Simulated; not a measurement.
# Sb4La2Au2, PBE: a self-consistent calculation at fixed positions

Program: an electronic-structure code (development build), plane waves with its own PAW datasets. The cell is disordered. It was generated, and needn't be a real material.

## Input

Lengths are in Å, energies in eV and positions fractional. Keys for the starting density, mixing and convergence are left out.

```yaml
crystal:
  lattice:
    - [5.620174, -1.042986, 0.648806]
    - [1.054421, 6.385873, 0.836602]
    - [-0.44891, -0.882071, 5.17685]
  atoms:
    - { symbol: Sb, position: [0.195061, 0.872838, 0.671027] }
    - { symbol: Sb, position: [0.038259, 0.575254, 0.34638] }
    - { symbol: La, position: [0.038336, 0.319937, 0.830453] }
    - { symbol: La, position: [0.793744, 0.029708, 0.327414] }
    - { symbol: Sb, position: [0.643777, 0.602826, 0.091634] }
    - { symbol: Sb, position: [0.301485, 0.888244, 0.165132] }
    - { symbol: Au, position: [0.536272, 0.140167, 0.850693] }
    - { symbol: Au, position: [0.513157, 0.456291, 0.548132] }
kpoints:
  mp_grid: { grid: [3, 3, 4], shift: [0.5, 0.0, 0.0] }
magnetization:
  spin_polarized: false
scf:
  occupations: { method: fermi_dirac }
  lower_state_search: "off"
hamiltonian:
  pseudopotentials: { kind: paw }
  xc: pbe
basis:
  ecutwfc: 420
```

## Result

- Free energy: -64736.1665 eV per cell, -8092.0208 eV per atom (its zero depends on the PAW datasets)
- Energy extrapolated to zero smearing: -64736.0648 eV per cell
- Valence electrons: 120
- k-points at the start of the run: 19
- Spin: not polarised

Electrons near each atom are the smooth valence density's integral over a sphere (radii in Å: Sb 1.40, La 1.40, Au 1.40). The spheres may overlap, only waves up to 11 Å⁻¹ are summed, and the values aren't ionic charges.

| Atom | Electrons |
|---|---|
| Sb 1 | 13.37 |
| Sb 2 | 13.40 |
| La 3 | 8.36 |
| La 4 | 8.35 |
| Sb 5 | 13.30 |
| Sb 6 | 13.48 |
| Au 7 | 18.03 |
| Au 8 | 17.89 |

Long-wave Fourier components of the smooth valence density, as its integral over the cell times exp(-iG·r), in electrons:

| h k l | d, Å | Re | Im |
|---|---|---|---|
| 0 1 0 | 6.518 | -3.76 | 4.64 |
| 1 0 0 | 5.743 | -17.8 | -6.01 |
| 0 0 1 | 5.255 | -2.03 | 1.16 |
| 1 -1 0 | 4.314 | -13.2 | -23.0 |
| 1 1 0 | 4.304 | 12.9 | -2.06 |
| 0 1 -1 | 4.198 | -7.57 | -10.6 |
| 1 0 1 | 3.993 | -1.76 | -4.89 |
| 0 1 1 | 3.992 | 34.1 | 5.71 |
| 1 0 -1 | 3.770 | -13.0 | 16.1 |
| 1 -1 1 | 3.468 | 0.64 | 0.77 |
| 1 1 1 | 3.345 | -23.0 | -8.38 |
| 1 1 -1 | 3.315 | -8.53 | -18.9 |
| 0 2 0 | 3.259 | 19.2 | -1.79 |
| 1 -1 -1 | 3.214 | -14.5 | 0.28 |

This state isn't known to be the ground state.
